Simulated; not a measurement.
# Pt2S4Cs4, LDA: a self-consistent calculation at fixed positions

Program: an electronic-structure code (development build), plane waves with its own PAW datasets. The cell is a known structure type with other elements put in, at an estimated volume. It was generated, and needn't be a real material.

## Input

Lengths are in Å, energies in eV and positions fractional. Keys for the starting density, mixing and convergence are left out.

```yaml
crystal:
  lattice:
    - [0.0, 0.0, 6.512758]
    - [7.306431, 0.0, 0.0]
    - [3.653216, 6.659266, -3.256379]
  atoms:
    - { symbol: Pt, position: [0.25, 0.0, 0.0] }
    - { symbol: Pt, position: [0.75, 0.0, 0.0] }
    - { symbol: S, position: [0.8965, 0.2988, 0.793] }
    - { symbol: S, position: [0.1035, 0.7012, 0.207] }
    - { symbol: S, position: [0.6035, 0.0918, 0.207] }
    - { symbol: S, position: [0.3965, 0.9082, 0.793] }
    - { symbol: Cs, position: [0.1478, 0.1972, 0.2956] }
    - { symbol: Cs, position: [0.8522, 0.8028, 0.7044] }
    - { symbol: Cs, position: [0.3522, 0.4928, 0.7044] }
    - { symbol: Cs, position: [0.6478, 0.5072, 0.2956] }
kpoints:
  mp_grid: { grid: [3, 3, 3], shift: [0.0, 0.0, 0.5] }
magnetization:
  spin_polarized: false
scf:
  occupations: { method: fermi_dirac }
  lower_state_search: "off"
hamiltonian:
  pseudopotentials: { kind: paw }
  xc: lda
basis:
  ecutwfc: 420
```

## Result

- Free energy: -49993.0714 eV per cell, -4999.3071 eV per atom (its zero depends on the PAW datasets)
- Energy extrapolated to zero smearing: -49992.8734 eV per cell
- Valence electrons: 96
- k-points at the start of the run: 8
- Spin: not polarised

Electrons near each atom are the smooth valence density's integral over a sphere (radii in Å: Pt 1.40, S 1.32, Cs 1.40). The spheres may overlap, only waves up to 11 Å⁻¹ are summed, and the values aren't ionic charges.

| Atom | Electrons |
|---|---|
| Pt 1 | 16.76 |
| Pt 2 | 16.76 |
| S 3 | 5.19 |
| S 4 | 5.19 |
| S 5 | 5.19 |
| S 6 | 5.19 |
| Cs 7 | 6.69 |
| Cs 8 | 6.69 |
| Cs 9 | 6.69 |
| Cs 10 | 6.69 |

Long-wave Fourier components of the smooth valence density, as its integral over the cell times exp(-iG·r), in electrons:

| h k l | d, Å | Re | Im |
|---|---|---|---|
| 0 0 1 | 6.659 | 30.0 | 0.00 |
| 0 1 1 | 6.406 | 28.3 | 0.00 |
| 0 1 0 | 6.406 | 28.3 | 0.00 |
| 1 1 1 | 3.927 | -0.81 | 0.00 |
| 1 1 -1 | 3.927 | 0.81 | 0.00 |
| 1 -1 0 | 3.927 | 0.81 | 0.00 |
| 1 -1 -2 | 3.927 | -0.81 | 0.00 |
| 0 1 2 | 3.794 | 33.0 | 0.00 |
| 0 1 -1 | 3.794 | 33.0 | 0.00 |
| 0 2 1 | 3.653 | 8.22 | 0.00 |
| 0 0 2 | 3.330 | 0.71 | 0.00 |
| 2 0 -1 | 3.256 | 2.71 | 0.00 |
| 0 2 2 | 3.203 | 21.7 | 0.00 |
| 0 2 0 | 3.203 | 21.7 | 0.00 |

This state isn't known to be the ground state.
